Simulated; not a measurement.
# F4Cl2, a composed functional: a self-consistent calculation at fixed positions

Program: an electronic-structure code (development build), plane waves with its own PAW datasets. The cell is a known structure type with other elements put in, at an estimated volume. It was generated, and needn't be a real material.

## Input

Lengths are in Å, energies in eV and positions fractional. Keys for the starting density, mixing and convergence are left out.

```yaml
crystal:
  lattice:
    - [3.497564, 0.0, 0.0]
    - [0.0, 3.497564, 0.0]
    - [0.0, 0.0, 7.146268]
  atoms:
    - { symbol: F, position: [0.0, 0.0, 0.0] }
    - { symbol: F, position: [0.5, 0.5, 0.0] }
    - { symbol: F, position: [0.5, 0.0, 0.63] }
    - { symbol: F, position: [0.0, 0.5, 0.37] }
    - { symbol: Cl, position: [0.5, 0.0, 0.27] }
    - { symbol: Cl, position: [0.0, 0.5, 0.73] }
kpoints:
  mp_grid: { grid: [5, 5, 3], shift: [0.5, 0.5, 0.5] }
magnetization:
  spin_polarized: false
scf:
  occupations: { method: fermi_dirac, width: 0.0115 }
  lower_state_search: "off"
hamiltonian:
  pseudopotentials: { kind: paw }
  xc: { exchange: r2scan, correlation: pbesol }
basis:
  ecutwfc: 500
```

## Result

- Free energy: -5401.6935 eV per cell, -900.2822 eV per atom (its zero depends on the PAW datasets)
- Energy extrapolated to zero smearing: -5401.6904 eV per cell
- Valence electrons: 42
- k-points at the start of the run: 12
- Spin: not polarised

Electrons near each atom are the smooth valence density's integral over a sphere (radii in Å: F 0.96, Cl 1.28). The spheres may overlap, only waves up to 11 Å⁻¹ are summed, and the values aren't ionic charges.

| Atom | Electrons |
|---|---|
| F 1 | 6.42 |
| F 2 | 6.42 |
| F 3 | 6.45 |
| F 4 | 6.45 |
| Cl 5 | 5.61 |
| Cl 6 | 5.61 |

Long-wave Fourier components of the smooth valence density, as its integral over the cell times exp(-iG·r), in electrons:

| h k l | d, Å | Re | Im |
|---|---|---|---|
| 0 0 1 | 7.146 | 2.76 | 0.00 |
| 0 0 2 | 3.573 | 3.15 | 0.00 |
| 0 1 1 | 3.142 | 0.00 | 1.21 |
| 0 1 -1 | 3.142 | 0.00 | -1.21 |
| 1 0 1 | 3.142 | 0.00 | -1.21 |
| 1 0 -1 | 3.142 | 0.00 | 1.21 |
| 0 1 2 | 2.499 | 0.00 | -8.33 |
| 0 1 -2 | 2.499 | 0.00 | 8.33 |
| 1 0 2 | 2.499 | 0.00 | 8.33 |
| 1 0 -2 | 2.499 | 0.00 | -8.33 |
| 1 1 0 | 2.473 | -4.68 | 0.00 |
| 1 -1 0 | 2.473 | -4.68 | 0.00 |
| 0 0 3 | 2.382 | 18.0 | 0.00 |
| 1 1 1 | 2.337 | 15.8 | 0.00 |

This state isn't known to be the ground state.
